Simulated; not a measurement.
# TaB2, a composed functional: a self-consistent calculation at fixed positions

Program: an electronic-structure code (development build), plane waves with its own PAW datasets. The cell is strained, with displaced atoms. It was generated, and needn't be a real material.

## Input

Lengths are in Å, energies in eV and positions fractional. Keys for the starting density, mixing and convergence are left out.

```yaml
crystal:
  lattice:
    - [3.116649, 0.004629, 0.03697]
    - [-1.554316, 2.706899, -0.034893]
    - [0.038665, -0.019815, 3.218935]
  atoms:
    - { symbol: Ta, position: [0.089314, 0.026743, 0.985424] }
    - { symbol: B, position: [0.26457, 0.652779, 0.540555] }
    - { symbol: B, position: [0.766062, 0.358076, 0.506974] }
kpoints:
  mp_grid: { grid: [4, 4, 4], shift: [0, 0, 0] }
magnetization:
  spin_polarized: false
scf:
  occupations: { method: fermi_dirac, width: 0.0522 }
hamiltonian:
  pseudopotentials: { kind: paw }
  xc:
    exchange: hjs_pbesol
    correlation: pbesol
    exx: { coeff: 0.247, omega: 0.198 }
basis:
  ecutwfc: 420
```

## Result

The hybrid ran on the mesh above. Its free energy and density were then corrected to a 7×7×6 mesh, by adding the change that a PBEsol run showed between the two meshes.

- Free energy: -10146.3254 eV per cell, -3382.1085 eV per atom (its zero depends on the PAW datasets)
- Valence electrons: 19
- k-points at the start of the run: 36
- Spin: not polarised

Electrons near each atom are the smooth valence density's integral over a sphere (radii in Å: Ta 1.40, B 1.15). The spheres may overlap, only waves up to 11 Å⁻¹ are summed, and the values aren't ionic charges.

| Atom | Electrons |
|---|---|
| Ta 1 | 11.73 |
| B 2 | 3.86 |
| B 3 | 3.73 |

Long-wave Fourier components of the smooth valence density, as the integral over the cell of the density times exp(-iG·r), in electrons:

| h k l | d, Å | Re | Im |
|---|---|---|---|
| 0 0 1 | 3.218 | 4.00 | 1.17 |
| 0 1 0 | 2.709 | 4.14 | -0.90 |
| 1 0 0 | 2.705 | 4.98 | -3.11 |
| 1 -1 0 | 2.697 | 3.26 | -2.10 |
| 1 -1 1 | 2.095 | 4.62 | -1.33 |
| 1 0 1 | 2.086 | 3.31 | -1.65 |
| 0 1 -1 | 2.085 | 4.54 | -0.84 |
| 0 1 1 | 2.060 | 4.26 | -0.40 |
| 1 0 -1 | 2.056 | 2.51 | -2.17 |
| 1 -1 -1 | 2.041 | 4.22 | -1.52 |
| 0 0 2 | 1.609 | 2.20 | 0.19 |
| 1 1 0 | 1.565 | 1.35 | -1.17 |
| 1 -2 0 | 1.560 | 1.95 | -0.36 |
| 2 -1 0 | 1.558 | 0.99 | -1.36 |

This state isn't known to be the ground state.
